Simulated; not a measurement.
# Zn4Ge2O10, PBE: a self-consistent calculation at fixed positions

Program: an electronic-structure code (development build), plane waves with its own PAW datasets. The cell is a known structure type with other elements put in, then strained and with its atoms displaced. It was generated, and needn't be a real material.

## Input

Lengths are in Å, energies in eV and positions fractional. Keys for the starting density, mixing and convergence are left out.

```yaml
crystal:
  lattice:
    - [-0.082771, -0.140158, 4.945771]
    - [4.268655, -5.473822, 2.55339]
    - [4.264172, 5.406508, -2.688133]
  atoms:
    - { symbol: Zn, position: [0.894236, 0.403428, 0.081438] }
    - { symbol: Zn, position: [0.209371, 0.646425, 0.958142] }
    - { symbol: Zn, position: [0.860041, 0.968815, 0.638152] }
    - { symbol: Zn, position: [0.184797, 0.064332, 0.386123] }
    - { symbol: Ge, position: [0.384503, 0.151851, 0.85218] }
    - { symbol: Ge, position: [0.663555, 0.848756, 0.173862] }
    - { symbol: O, position: [0.192144, 0.382407, 0.966061] }
    - { symbol: O, position: [0.591357, 0.610721, 0.038229] }
    - { symbol: O, position: [0.195111, 0.051674, 0.636568] }
    - { symbol: O, position: [0.632545, 0.940629, 0.392834] }
    - { symbol: O, position: [0.642579, 0.190579, 0.846356] }
    - { symbol: O, position: [0.017001, 0.857688, 0.144911] }
    - { symbol: O, position: [0.038972, 0.298527, 0.33487] }
    - { symbol: O, position: [0.005672, 0.693438, 0.677417] }
    - { symbol: O, position: [0.453884, 0.008781, 0.006856] }
    - { symbol: O, position: [0.488987, 0.490494, 0.514738] }
kpoints:
  mp_grid: { grid: [4, 3, 3], shift: [0.5, 0.0, 0.5] }
magnetization:
  spin_polarized: false
scf:
  occupations: { method: gaussian, width: 0.2419 }
  lower_state_search: "off"
hamiltonian:
  pseudopotentials: { kind: paw }
  xc: pbe
basis:
  ecutwfc: 420
```

## Result

- Free energy: -27523.0009 eV per cell, -1720.1876 eV per atom (its zero depends on the PAW datasets)
- Energy extrapolated to zero smearing: -27522.7846 eV per cell
- Valence electrons: 136
- k-points at the start of the run: 18
- Spin: not polarised

Electrons near each atom are the smooth valence density's integral over a sphere (radii in Å: Zn 1.40, Ge 1.40, O 0.95). The spheres may overlap, only waves up to 11 Å⁻¹ are summed, and the values aren't ionic charges.

| Atom | Electrons |
|---|---|
| Zn 1 | 12.06 |
| Zn 2 | 12.37 |
| Zn 3 | 12.20 |
| Zn 4 | 12.30 |
| Ge 5 | 17.60 |
| Ge 6 | 15.28 |
| O 7 | 5.79 |
| O 8 | 5.94 |
| O 9 | 5.99 |
| O 10 | 6.04 |
| O 11 | 6.14 |
| O 12 | 5.68 |
| O 13 | 5.51 |
| O 14 | 5.39 |
| O 15 | 5.92 |
| O 16 | 5.06 |

Long-wave Fourier components of the smooth valence density, as its integral over the cell times exp(-iG·r), in electrons:

| h k l | d, Å | Re | Im |
|---|---|---|---|
| 0 1 0 | 6.733 | 23.8 | -1.38 |
| 0 0 1 | 6.620 | 22.3 | -1.03 |
| 0 1 -1 | 5.363 | -29.3 | 0.46 |
| 1 1 -1 | 4.585 | 11.2 | -4.92 |
| 1 0 0 | 4.393 | 3.83 | -5.66 |
| 1 0 -1 | 4.336 | -21.2 | 1.97 |
| 0 1 1 | 4.264 | -9.12 | 4.54 |
| 1 1 0 | 4.213 | -19.7 | 3.19 |
| 1 1 -2 | 3.441 | 7.01 | 3.05 |
| 1 2 -1 | 3.408 | 8.50 | 8.56 |
| 0 2 0 | 3.366 | 14.4 | -1.74 |
| 0 2 -1 | 3.318 | -44.5 | 0.50 |
| 0 0 2 | 3.310 | 13.6 | -2.90 |
| 1 -1 0 | 3.307 | 5.03 | 0.72 |

This state isn't known to be the ground state.
